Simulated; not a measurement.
# N6FeC6Au3, a composed functional +U: a self-consistent calculation at fixed positions

Program: an electronic-structure code (development build), plane waves with its own PAW datasets. The cell is a known structure type with other elements put in, at an estimated volume. It was generated, and needn't be a real material.

## Input

Lengths are in Å, energies in eV and positions fractional. Keys for the starting density, mixing and convergence are left out.

```yaml
crystal:
  lattice:
    - [6.593297, 0.0, 0.0]
    - [-3.296649, 5.709967, 0.0]
    - [0.0, 0.0, 7.380896]
  atoms:
    - { symbol: "N", position: [0.34271, 0.0, 0.26911] }
    - { symbol: "N", position: [0.0, 0.34271, 0.26911] }
    - { symbol: "N", position: [0.65729, 0.65729, 0.26911] }
    - { symbol: "N", position: [0.0, 0.65729, 0.73089] }
    - { symbol: "N", position: [0.65729, 0.0, 0.73089] }
    - { symbol: "N", position: [0.34271, 0.34271, 0.73089] }
    - { symbol: Fe, position: [0.0, 0.0, 0.0] }
    - { symbol: C, position: [0.22468, 0.0, 0.15765] }
    - { symbol: C, position: [0.0, 0.22468, 0.15765] }
    - { symbol: C, position: [0.77532, 0.77532, 0.15765] }
    - { symbol: C, position: [0.0, 0.77532, 0.84235] }
    - { symbol: C, position: [0.77532, 0.0, 0.84235] }
    - { symbol: C, position: [0.22468, 0.22468, 0.84235] }
    - { symbol: Au, position: [0.5, 0.0, 0.5] }
    - { symbol: Au, position: [0.0, 0.5, 0.5] }
    - { symbol: Au, position: [0.5, 0.5, 0.5] }
kpoints:
  mp_grid: { grid: [3, 3, 3], shift: [0.0, 0.0, 0.0] }
magnetization:
  spin_polarized: false
scf:
  occupations: { method: fermi_dirac, width: 0.0132 }
  lower_state_search: "off"
hamiltonian:
  pseudopotentials: { kind: paw }
  xc:
    exchange: { pbe: { weight: 1.0, kappa: 0.901, mu: 0.1343 } }
    correlation: pbe
  hubbard:
    projectors: all-electron-ortho-atomic
    sites: [{ species: Fe, l: d, u: 5.12, j: 0.57 }]
basis:
  ecutwfc: 420
```

## Result

- Free energy: -47219.0083 eV per cell, -2951.1880 eV per atom (its zero depends on the PAW datasets)
- Energy extrapolated to zero smearing: -47219.0035 eV per cell
- Valence electrons: 127
- k-points at the start of the run: 7
- Spin: not polarised

Electrons near each atom are the smooth valence density's integral over a sphere (radii in Å: N 1.02, Fe 1.40, C 1.06, Au 1.40). The spheres may overlap, only waves up to 11 Å⁻¹ are summed, and the values aren't ionic charges.

| Atom | Electrons |
|---|---|
| N 1 | 5.48 |
| N 2 | 5.48 |
| N 3 | 5.48 |
| N 4 | 5.48 |
| N 5 | 5.48 |
| N 6 | 5.48 |
| Fe 7 | 17.64 |
| C 8 | 4.76 |
| C 9 | 4.76 |
| C 10 | 4.76 |
| C 11 | 4.76 |
| C 12 | 4.76 |
| C 13 | 4.76 |
| Au 14 | 17.91 |
| Au 15 | 17.91 |
| Au 16 | 17.91 |

Eigenvalues of the Hubbard occupation matrices (for one spin):

- Fe 7 3d: 0.44 0.44 0.84 0.84 0.85

Long-wave Fourier components of the smooth valence density, as its integral over the cell times exp(-iG·r), in electrons:

| h k l | d, Å | Re | Im |
|---|---|---|---|
| 0 0 1 | 7.381 | -28.3 | 0.00 |
| 0 1 0 | 5.710 | 6.11 | 0.00 |
| 1 0 0 | 5.710 | 6.11 | 0.00 |
| 1 -1 0 | 5.710 | 6.11 | 0.00 |
| 0 1 1 | 4.516 | 33.2 | 0.00 |
| 0 1 -1 | 4.516 | 33.2 | 0.00 |
| 1 0 1 | 4.516 | 33.2 | 0.00 |
| 1 0 -1 | 4.516 | 33.2 | 0.00 |
| 1 -1 1 | 4.516 | 33.2 | 0.00 |
| 1 -1 -1 | 4.516 | 33.2 | 0.00 |
| 0 0 2 | 3.690 | 24.7 | 0.00 |
| 1 1 0 | 3.297 | -14.2 | 0.00 |
| 1 -2 0 | 3.297 | -14.2 | 0.00 |
| 2 -1 0 | 3.297 | -14.2 | 0.00 |

This state isn't known to be the ground state.
